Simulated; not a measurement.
# Ca2Tb2F12, PBE: a self-consistent calculation at fixed positions

Program: an electronic-structure code (development build), plane waves with its own PAW datasets. The cell is strained, with displaced atoms. It was generated, and needn't be a real material.

## Input

Lengths are in Å, energies in eV and positions fractional. Keys for the starting density, mixing and convergence are left out.

```yaml
crystal:
  lattice:
    - [5.539766, 0.057363, 0.085145]
    - [0.057363, 5.630357, -0.048787]
    - [0.124584, -0.071385, 7.543912]
  atoms:
    - { symbol: Ca, position: [0.993037, 0.978937, 0.506676] }
    - { symbol: Ca, position: [0.00229, 0.986539, 0.986409] }
    - { symbol: Tb, position: [0.503415, 0.47415, 0.737773] }
    - { symbol: Tb, position: [0.518683, 0.508382, 0.263925] }
    - { symbol: F, position: [0.206005, 0.241706, 0.330355] }
    - { symbol: F, position: [0.738878, 0.233028, 0.8266] }
    - { symbol: F, position: [0.795423, 0.736986, 0.320587] }
    - { symbol: F, position: [0.225198, 0.784432, 0.799683] }
    - { symbol: F, position: [0.793546, 0.74762, 0.682738] }
    - { symbol: F, position: [0.235724, 0.775228, 0.16419] }
    - { symbol: F, position: [0.21997, 0.24654, 0.674372] }
    - { symbol: F, position: [0.756148, 0.221074, 0.179438] }
    - { symbol: F, position: [0.371659, 0.682323, 0.506739] }
    - { symbol: F, position: [0.321649, 0.329488, 0.000825] }
    - { symbol: F, position: [0.669448, 0.32326, 0.494108] }
    - { symbol: F, position: [0.717485, 0.645042, 0.984172] }
kpoints:
  mp_grid: { grid: [3, 3, 3], shift: [0.0, 0.0, 0.0] }
magnetization:
  spin_polarized: false
scf:
  occupations: { method: fermi_dirac }
  lower_state_search: "off"
hamiltonian:
  pseudopotentials: { kind: paw }
  xc: pbe
basis:
  ecutwfc: 420
```

## Result

- Free energy: -33231.0426 eV per cell, -2076.9402 eV per atom (its zero depends on the PAW datasets)
- Energy extrapolated to zero smearing: -33230.2001 eV per cell
- Valence electrons: 142
- k-points at the start of the run: 14
- Spin: not polarised

Electrons near each atom are the smooth valence density's integral over a sphere (radii in Å: Ca 1.40, Tb 1.40, F 0.96). The spheres may overlap, only waves up to 11 Å⁻¹ are summed, and the values aren't ionic charges.

| Atom | Electrons |
|---|---|
| Ca 1 | 8.43 |
| Ca 2 | 8.46 |
| Tb 3 | 16.97 |
| Tb 4 | 16.85 |
| F 5 | 6.63 |
| F 6 | 6.72 |
| F 7 | 6.71 |
| F 8 | 6.68 |
| F 9 | 6.68 |
| F 10 | 6.66 |
| F 11 | 6.69 |
| F 12 | 6.67 |
| F 13 | 6.71 |
| F 14 | 6.64 |
| F 15 | 6.72 |
| F 16 | 6.64 |

Long-wave Fourier components of the smooth valence density, as its integral over the cell times exp(-iG·r), in electrons:

| h k l | d, Å | Re | Im |
|---|---|---|---|
| 0 0 1 | 7.540 | -3.20 | 2.46 |
| 0 1 0 | 5.629 | -24.2 | -0.53 |
| 1 0 0 | 5.537 | -19.3 | 3.79 |
| 0 1 -1 | 4.551 | 1.30 | -1.61 |
| 1 0 1 | 4.533 | 5.32 | 0.00 |
| 0 1 1 | 4.471 | 4.06 | 0.20 |
| 1 0 -1 | 4.396 | 1.50 | 0.12 |
| 1 1 0 | 3.989 | 45.3 | 0.53 |
| 1 -1 0 | 3.906 | 45.8 | -10.1 |
| 0 0 2 | 3.770 | -18.8 | 0.74 |
| 1 1 1 | 3.541 | -4.97 | 3.04 |
| 1 -1 1 | 3.520 | -2.37 | -1.83 |
| 1 1 -1 | 3.512 | 4.12 | 1.60 |
| 1 -1 -1 | 3.419 | -8.51 | -4.08 |

This state isn't known to be the ground state.
